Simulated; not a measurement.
# As2Ir2Ca, PBE with spin-orbit coupling: a self-consistent calculation at fixed positions

Program: an electronic-structure code (development build), plane waves with its own PAW datasets. The cell is a known structure type with other elements put in, then strained and with its atoms displaced. It was generated, and needn't be a real material.

## Input

Lengths are in Å, energies in eV and positions fractional. Keys for the starting density, mixing and convergence are left out.

```yaml
crystal:
  lattice:
    - [-0.035895, 3.798366, 0.061763]
    - [3.809191, -0.035895, -0.092244]
    - [2.033593, 1.782846, -6.261037]
  atoms:
    - { symbol: As, position: [0.303068, 0.330929, 0.304422] }
    - { symbol: As, position: [0.652433, 0.611487, 0.708449] }
    - { symbol: Ir, position: [0.724933, 0.282444, 0.498874], spin: 1, spin_axis: [0.29817, 0.26141, -0.91802] }
    - { symbol: Ir, position: [0.243138, 0.796841, 0.522174], spin: 1, spin_axis: [0.29817, 0.26141, -0.91802] }
    - { symbol: Ca, position: [0.990953, 0.079048, 0.982696] }
kpoints:
  mp_grid: { grid: [5, 5, 3], shift: [0.5, 0.0, 0.5] }
magnetization:
  noncollinear: true
  spin_orbit: true
scf:
  occupations: { method: fermi_dirac }
hamiltonian:
  pseudopotentials: { kind: paw_fr }
  xc: pbe
basis:
  ecutwfc: 420
```

## Result

- Free energy: -35462.3516 eV per cell, -7092.4703 eV per atom (its zero depends on the PAW datasets)
- Energy extrapolated to zero smearing: -35462.3153 eV per cell
- Valence electrons: 74
- k-points at the start of the run: 75
- Spin: spinor wavefunctions, with every site's spin moment under 0.01 μB

Electrons near each atom are the smooth valence density's integral over a sphere (radii in Å: As 1.40, Ir 1.40, Ca 1.40). The spheres may overlap, only waves up to 11 Å⁻¹ are summed, and the values aren't ionic charges.

| Atom | Electrons |
|---|---|
| As 1 | 15.37 |
| As 2 | 15.37 |
| Ir 3 | 16.85 |
| Ir 4 | 16.96 |
| Ca 5 | 8.44 |

Long-wave Fourier components of the smooth valence density, as its integral over the cell times exp(-iG·r), in electrons:

| h k l | d, Å | Re | Im |
|---|---|---|---|
| 0 0 1 | 6.238 | -29.3 | 3.21 |
| 0 1 1 | 3.689 | -8.95 | -3.35 |
| 1 0 0 | 3.664 | -5.10 | -1.22 |
| 1 0 1 | 3.601 | -6.63 | -0.42 |
| 0 1 0 | 3.593 | -7.40 | -5.88 |
| 0 0 2 | 3.119 | 8.86 | -0.03 |
| 0 1 2 | 2.876 | 27.3 | -1.00 |
| 1 0 -1 | 2.849 | 23.8 | 3.09 |
| 1 0 2 | 2.761 | 17.9 | 2.51 |
| 0 1 -1 | 2.744 | 21.7 | 0.77 |
| 1 -1 0 | 2.712 | 5.78 | -4.30 |
| 1 1 1 | 2.664 | 5.55 | 7.24 |
| 1 -1 -1 | 2.540 | 10.7 | 8.81 |
| 1 1 2 | 2.460 | 16.1 | -6.14 |

This state isn't known to be the ground state.
